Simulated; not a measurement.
# Bi2N9PbNb2, r2SCAN: a self-consistent calculation at fixed positions

Program: an electronic-structure code (development build), plane waves with its own PAW datasets. The cell is a known structure type with other elements put in, at an estimated volume. It was generated, and needn't be a real material.

## Input

Lengths are in Å, energies in eV and positions fractional. Keys for the starting density, mixing and convergence are left out.

```yaml
crystal:
  lattice:
    - [-2.81242948, 2.81806248, 0.0]
    - [2.81242948, 0.0, 13.07380129]
    - [2.81242948, 2.81806248, 0.0]
  atoms:
    - { symbol: Bi, position: [0.202, 0.404, 0.798] }
    - { symbol: Bi, position: [0.798, 0.596, 0.202] }
    - { symbol: "N", position: [0.25, 0.5, 0.25] }
    - { symbol: "N", position: [0.5, 0.0, 0.5] }
    - { symbol: Pb, position: [0.0, 0.0, 0.0] }
    - { symbol: "N", position: [0.088, 0.176, 0.412] }
    - { symbol: "N", position: [0.412, 0.824, 0.088] }
    - { symbol: Nb, position: [0.412, 0.824, 0.588] }
    - { symbol: Nb, position: [0.588, 0.176, 0.412] }
    - { symbol: "N", position: [0.324, 0.648, 0.676] }
    - { symbol: "N", position: [0.676, 0.352, 0.324] }
    - { symbol: "N", position: [0.912, 0.824, 0.588] }
    - { symbol: "N", position: [0.588, 0.176, 0.912] }
    - { symbol: "N", position: [0.75, 0.5, 0.75] }
kpoints:
  mp_grid: { grid: [5, 2, 5], shift: [0.5, 0.0, 0.5] }
magnetization:
  spin_polarized: false
scf:
  occupations: { method: fermi_dirac }
  lower_state_search: "off"
hamiltonian:
  pseudopotentials: { kind: paw }
  xc: r2scan
basis:
  ecutwfc: 500
```

## Result

- Free energy: -49319.0835 eV per cell, -3522.7917 eV per atom (its zero depends on the PAW datasets)
- Energy extrapolated to zero smearing: -49318.8561 eV per cell
- Valence electrons: 115
- k-points at the start of the run: 18
- Spin: not polarised

Electrons near each atom are the smooth valence density's integral over a sphere (radii in Å: Bi 1.40, N 1.02, Pb 1.40, Nb 1.40). The spheres may overlap, only waves up to 11 Å⁻¹ are summed, and the values aren't ionic charges.

| Atom | Electrons |
|---|---|
| Bi 1 | 12.65 |
| Bi 2 | 12.65 |
| N 3 | 4.65 |
| N 4 | 4.58 |
| Pb 5 | 11.74 |
| N 6 | 4.81 |
| N 7 | 4.81 |
| Nb 8 | 11.88 |
| Nb 9 | 11.88 |
| N 10 | 4.39 |
| N 11 | 4.39 |
| N 12 | 4.81 |
| N 13 | 4.81 |
| N 14 | 4.65 |

Long-wave Fourier components of the smooth valence density, as its integral over the cell times exp(-iG·r), in electrons:

| h k l | d, Å | Re | Im |
|---|---|---|---|
| 0 1 0 | 13.074 | -1.05 | 0.00 |
| 0 2 0 | 6.537 | 7.88 | 0.00 |
| 0 3 0 | 4.358 | -16.0 | 0.00 |
| 0 0 1 | 3.936 | -6.87 | 0.00 |
| 0 1 1 | 3.936 | -6.87 | 0.00 |
| 1 0 0 | 3.936 | -6.87 | 0.00 |
| 1 -1 0 | 3.936 | -6.87 | 0.00 |
| 0 1 -1 | 3.621 | -0.84 | 0.00 |
| 0 2 1 | 3.621 | -0.84 | 0.00 |
| 1 1 0 | 3.621 | -0.84 | 0.00 |
| 1 -2 0 | 3.621 | -0.84 | 0.00 |
| 0 4 0 | 3.268 | -8.03 | 0.00 |
| 0 2 -1 | 3.168 | 28.8 | 0.00 |
| 0 3 1 | 3.168 | 28.8 | 0.00 |

This state isn't known to be the ground state.
